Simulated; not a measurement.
# Ba2Cr2Mg2F2, PBE with spin-orbit coupling: a self-consistent calculation at fixed positions

Program: an electronic-structure code (development build), plane waves with its own PAW datasets. The cell is a known structure type with other elements put in, at an estimated volume. It was generated, and needn't be a real material.

## Input

Lengths are in Å, energies in eV and positions fractional. Keys for the starting density, mixing and convergence are left out.

```yaml
crystal:
  lattice:
    - [4.1097986, 0.0, 0.0]
    - [0.0, 4.1097986, 0.0]
    - [0.0, 0.0, 9.34601693]
  atoms:
    - { symbol: Ba, position: [0.25, 0.25, 0.33343] }
    - { symbol: Ba, position: [0.75, 0.75, 0.66657] }
    - { symbol: Cr, position: [0.25, 0.75, 0.0], spin: 3, spin_axis: [1.0, 0.0, 0.0] }
    - { symbol: Cr, position: [0.75, 0.25, 0.0], spin: 3, spin_axis: [1.0, 0.0, 0.0] }
    - { symbol: Mg, position: [0.75, 0.75, 0.1444] }
    - { symbol: Mg, position: [0.25, 0.25, 0.8556] }
    - { symbol: F, position: [0.25, 0.75, 0.5] }
    - { symbol: F, position: [0.75, 0.25, 0.5] }
kpoints:
  mp_grid: { grid: [5, 5, 2], shift: [0.0, 0.0, 0.5] }
magnetization:
  noncollinear: true
  spin_orbit: true
scf:
  occupations: { method: fermi_dirac }
hamiltonian:
  pseudopotentials: { kind: paw_fr }
  xc: pbe
basis:
  ecutwfc: 420
```

## Result

The moments were held by a constraint that the input above leaves out: spin_locking {"lock_directions": true}.

- Free energy: -24128.2540 eV per cell, -3016.0318 eV per atom (its zero depends on the PAW datasets)
- Energy extrapolated to zero smearing: -24128.1477 eV per cell
- Valence electrons: 82
- k-points at the start of the run: 9
- Spin: spinor wavefunctions
- Total spin moment of the cell: about (7.0, 0.0, 0.0) μB

Electrons near each atom are the smooth valence density's integral over a sphere (radii in Å: Ba 1.40, Cr 1.40, Mg 1.40, F 0.96). The spheres may overlap, only waves up to 11 Å⁻¹ are summed, and the values aren't ionic charges. The spin moments are the program's own, under a smooth weight round each atom that overlaps its neighbours', so an atom can show some of a neighbour's spin and they needn't add up to the total.

| Atom | Electrons | Spin moment (x, y, z), μB |
|---|---|---|
| Ba 1 | 7.44 | -0.01, 0.00, 0.00 |
| Ba 2 | 7.44 | -0.01, 0.00, 0.00 |
| Cr 3 | 13.31 | 2.94, 0.00, 0.00 |
| Cr 4 | 13.31 | 2.94, 0.00, 0.00 |
| Mg 5 | 9.43 | 0.16, 0.00, 0.00 |
| Mg 6 | 9.43 | 0.16, 0.00, 0.00 |
| F 7 | 6.72 | -0.01, 0.00, 0.00 |
| F 8 | 6.72 | -0.01, 0.00, 0.00 |

Long-wave Fourier components of the smooth valence density, as its integral over the cell times exp(-iG·r), in electrons:

| h k l | d, Å | Re | Im |
|---|---|---|---|
| 0 0 1 | 9.346 | 16.1 | 0.00 |
| 0 0 2 | 4.673 | 26.1 | 0.00 |
| 0 1 1 | 3.762 | 3.76 | 0.00 |
| 0 1 -1 | 3.762 | -3.76 | 0.00 |
| 1 0 1 | 3.762 | 3.76 | 0.00 |
| 1 0 -1 | 3.762 | -3.76 | 0.00 |
| 0 0 3 | 3.115 | 1.89 | 0.00 |
| 0 1 2 | 3.086 | 20.3 | 0.00 |
| 0 1 -2 | 3.086 | -20.3 | 0.00 |
| 1 0 2 | 3.086 | 20.3 | 0.00 |
| 1 0 -2 | 3.086 | -20.3 | 0.00 |
| 1 1 0 | 2.906 | 8.69 | 0.00 |
| 1 -1 0 | 2.906 | -8.69 | 0.00 |
| 1 1 1 | 2.775 | 1.64 | 0.00 |
